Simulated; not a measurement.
# La2Ru2As2O2, PBE: a self-consistent calculation at fixed positions

Program: an electronic-structure code (development build), plane waves with its own PAW datasets. The cell is a known structure type with other elements put in, at an estimated volume. It was generated, and needn't be a real material.

## Input

Lengths are in Å, energies in eV and positions fractional. Keys for the starting density, mixing and convergence are left out.

```yaml
crystal:
  lattice:
    - [4.094403, 0.0, 0.0]
    - [0.0, 4.081754, 0.0]
    - [0.0, 0.0, 8.152315]
  atoms:
    - { symbol: La, position: [0.25, 0.25, 0.13183] }
    - { symbol: La, position: [0.75, 0.75, 0.86817] }
    - { symbol: Ru, position: [0.75, 0.25, 0.5007], spin: 2, spin_axis: [-0.80501, 0.4962, -0.32519] }
    - { symbol: Ru, position: [0.25, 0.75, 0.4993], spin: 2, spin_axis: [0.08637, -0.22439, -0.97067] }
    - { symbol: As, position: [0.25, 0.25, 0.6682] }
    - { symbol: As, position: [0.75, 0.75, 0.3318] }
    - { symbol: O, position: [0.75, 0.25, 0.991] }
    - { symbol: O, position: [0.25, 0.75, 0.009] }
kpoints:
  mp_grid: { grid: [5, 5, 3], shift: [0.5, 0.5, 0.0] }
magnetization:
  noncollinear: true
  spin_orbit: false
scf:
  occupations: { method: methfessel_paxton, width: 0.2293 }
hamiltonian:
  pseudopotentials: { kind: paw }
  xc: pbe
basis:
  ecutwfc: 420
```

## Result

- Free energy: -35114.3874 eV per cell, -4389.2984 eV per atom (its zero depends on the PAW datasets)
- Energy extrapolated to zero smearing: -35114.3829 eV per cell
- Valence electrons: 96
- k-points at the start of the run: 18
- Spin: spinor wavefunctions, with every site's spin moment under 0.01 μB

Electrons near each atom are the smooth valence density's integral over a sphere (radii in Å: La 1.40, Ru 1.40, As 1.40, O 0.95). The spheres may overlap, only waves up to 11 Å⁻¹ are summed, and the values aren't ionic charges.

| Atom | Electrons |
|---|---|
| La 1 | 8.41 |
| La 2 | 8.41 |
| Ru 3 | 15.32 |
| Ru 4 | 15.32 |
| As 5 | 14.46 |
| As 6 | 14.46 |
| O 7 | 5.77 |
| O 8 | 5.77 |

Long-wave Fourier components of the smooth valence density, as its integral over the cell times exp(-iG·r), in electrons:

| h k l | d, Å | Re | Im |
|---|---|---|---|
| 0 0 1 | 8.152 | -19.3 | 0.00 |
| 0 0 2 | 4.076 | 21.1 | 0.00 |
| 1 0 1 | 3.659 | 11.0 | 0.00 |
| 1 0 -1 | 3.659 | -11.0 | 0.00 |
| 0 1 1 | 3.650 | 12.3 | 0.00 |
| 0 1 -1 | 3.650 | -12.3 | 0.00 |
| 1 1 0 | 2.891 | 0.31 | 0.00 |
| 1 -1 0 | 2.891 | -0.31 | 0.00 |
| 1 0 2 | 2.889 | -25.2 | 0.00 |
| 1 0 -2 | 2.889 | 25.2 | 0.00 |
| 0 1 2 | 2.884 | -23.4 | 0.00 |
| 0 1 -2 | 2.884 | 23.4 | 0.00 |
| 1 1 1 | 2.724 | -4.46 | 0.00 |
| 1 1 -1 | 2.724 | -4.46 | 0.00 |

This state isn't known to be the ground state.
